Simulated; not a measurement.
# Au2Be4, r2SCAN: a self-consistent calculation at fixed positions

Program: an electronic-structure code (development build), plane waves with its own PAW datasets. The cell is a known structure type with other elements put in, then strained and with its atoms displaced. It was generated, and needn't be a real material.

## Input

Lengths are in Å, energies in eV and positions fractional. Keys for the starting density, mixing and convergence are left out.

```yaml
crystal:
  lattice:
    - [-0.03272, 3.034355, 3.153827]
    - [3.089099, -0.055514, 3.176622]
    - [3.075957, 3.044008, -0.042372]
  atoms:
    - { symbol: Au, position: [0.968233, 0.992769, 0.037916] }
    - { symbol: Au, position: [0.290605, 0.244739, 0.210726] }
    - { symbol: Be, position: [0.649643, 0.591638, 0.669002] }
    - { symbol: Be, position: [0.135582, 0.625389, 0.62612] }
    - { symbol: Be, position: [0.614262, 0.606923, 0.152721] }
    - { symbol: Be, position: [0.608381, 0.117801, 0.6409] }
kpoints:
  mp_grid: { grid: [5, 5, 5], shift: [0.5, 0.5, 0.0] }
magnetization:
  spin_polarized: false
scf:
  occupations: { method: gaussian, width: 0.0117 }
  lower_state_search: "off"
hamiltonian:
  pseudopotentials: { kind: paw }
  xc: r2scan
basis:
  ecutwfc: 500
```

## Result

- Free energy: -26700.0176 eV per cell, -4450.0029 eV per atom (its zero depends on the PAW datasets)
- Energy extrapolated to zero smearing: -26700.0175 eV per cell
- Valence electrons: 46
- k-points at the start of the run: 63
- Spin: not polarised

Electrons near each atom are the smooth valence density's integral over a sphere (radii in Å: Au 1.40, Be 1.31). The spheres may overlap, only waves up to 11 Å⁻¹ are summed, and the values aren't ionic charges.

| Atom | Electrons |
|---|---|
| Au 1 | 18.32 |
| Au 2 | 18.34 |
| Be 3 | 2.42 |
| Be 4 | 2.35 |
| Be 5 | 2.42 |
| Be 6 | 2.42 |

Long-wave Fourier components of the smooth valence density, as its integral over the cell times exp(-iG·r), in electrons:

| h k l | d, Å | Re | Im |
|---|---|---|---|
| 0 1 0 | 3.634 | 12.5 | -11.8 |
| 0 0 1 | 3.612 | 15.2 | -14.8 |
| 1 0 0 | 3.599 | 8.44 | -9.11 |
| 1 1 1 | 3.548 | 11.8 | 12.0 |
| 1 1 0 | 3.186 | 0.05 | 5.71 |
| 0 1 1 | 3.099 | 0.28 | -5.64 |
| 1 0 1 | 3.066 | -0.17 | -0.30 |
| 0 1 -1 | 2.233 | 16.2 | 0.58 |
| 1 0 -1 | 2.228 | 14.9 | -0.45 |
| 1 2 1 | 2.214 | 16.6 | 0.93 |
| 1 -1 0 | 2.196 | 16.0 | -1.13 |
| 2 1 1 | 2.187 | 15.9 | -0.06 |
| 1 1 2 | 2.163 | 15.5 | 0.40 |
| 1 1 -1 | 1.921 | 2.78 | -2.78 |

This state isn't known to be the ground state.
